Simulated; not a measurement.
# Sb2Ag6S6, r2SCAN: a self-consistent calculation at fixed positions

Program: an electronic-structure code (development build), plane waves with its own PAW datasets. The cell is strained, with displaced atoms. It was generated, and needn't be a real material.

## Input

Lengths are in Å, energies in eV and positions fractional. Keys for the starting density, mixing and convergence are left out.

```yaml
crystal:
  lattice:
    - [5.395471, 3.235504, 2.697906]
    - [-5.615992, 3.310192, 3.03519]
    - [-0.045579, -6.379864, 2.684504]
  atoms:
    - { symbol: Sb, position: [0.020143, 0.015037, 0.003815] }
    - { symbol: Sb, position: [0.508438, 0.486279, 0.476261] }
    - { symbol: Ag, position: [0.429285, 0.292429, 0.912197] }
    - { symbol: Ag, position: [0.903536, 0.413311, 0.250109] }
    - { symbol: Ag, position: [0.245374, 0.914348, 0.472702] }
    - { symbol: Ag, position: [0.400409, 0.754007, 0.003578] }
    - { symbol: Ag, position: [0.783914, 0.942217, 0.394232] }
    - { symbol: Ag, position: [0.945808, 0.377969, 0.736408] }
    - { symbol: S, position: [0.566778, 0.235052, 0.253521] }
    - { symbol: S, position: [0.246036, 0.598374, 0.262691] }
    - { symbol: S, position: [0.2363, 0.238338, 0.560609] }
    - { symbol: S, position: [0.718703, 0.733505, 0.0641] }
    - { symbol: S, position: [0.798475, 0.120691, 0.777399] }
    - { symbol: S, position: [0.087953, 0.775186, 0.772881] }
kpoints:
  mp_grid: { grid: [3, 3, 3], shift: [0.5, 0.0, 0.0] }
magnetization:
  spin_polarized: false
scf:
  occupations: { method: fermi_dirac, width: 0.0422 }
  lower_state_search: "off"
hamiltonian:
  pseudopotentials: { kind: paw }
  xc: r2scan
basis:
  ecutwfc: 500
```

## Result

- Free energy: -64056.4086 eV per cell, -4575.4578 eV per atom (its zero depends on the PAW datasets)
- Energy extrapolated to zero smearing: -64056.4086 eV per cell
- Valence electrons: 180
- k-points at the start of the run: 14
- Spin: not polarised

Electrons near each atom are the smooth valence density's integral over a sphere (radii in Å: Sb 1.40, Ag 1.40, S 1.32). The spheres may overlap, only waves up to 11 Å⁻¹ are summed, and the values aren't ionic charges.

| Atom | Electrons |
|---|---|
| Sb 1 | 13.26 |
| Sb 2 | 13.20 |
| Ag 3 | 18.13 |
| Ag 4 | 18.10 |
| Ag 5 | 18.18 |
| Ag 6 | 18.38 |
| Ag 7 | 18.15 |
| Ag 8 | 18.33 |
| S 9 | 5.56 |
| S 10 | 5.52 |
| S 11 | 5.53 |
| S 12 | 5.61 |
| S 13 | 5.89 |
| S 14 | 5.53 |

Long-wave Fourier components of the smooth valence density, as its integral over the cell times exp(-iG·r), in electrons:

| h k l | d, Å | Re | Im |
|---|---|---|---|
| 0 1 0 | 6.564 | 0.36 | -8.19 |
| 0 0 1 | 6.220 | 1.08 | -7.34 |
| 1 0 0 | 6.189 | 5.64 | -4.07 |
| 0 1 -1 | 5.580 | -20.7 | 2.18 |
| 1 0 -1 | 5.523 | -20.1 | -9.17 |
| 1 -1 0 | 5.497 | -4.92 | 3.83 |
| 1 1 -1 | 4.253 | 0.84 | 0.78 |
| 1 -1 -1 | 4.199 | -3.34 | 4.09 |
| 1 -1 1 | 4.043 | 5.42 | 8.12 |
| 1 1 0 | 3.906 | 21.3 | -14.8 |
| 0 1 1 | 3.892 | 10.5 | -4.62 |
| 1 0 1 | 3.749 | 5.15 | -3.96 |
| 0 2 -1 | 3.434 | -40.0 | 4.17 |
| 1 -2 0 | 3.400 | 34.6 | 3.86 |

This state isn't known to be the ground state.
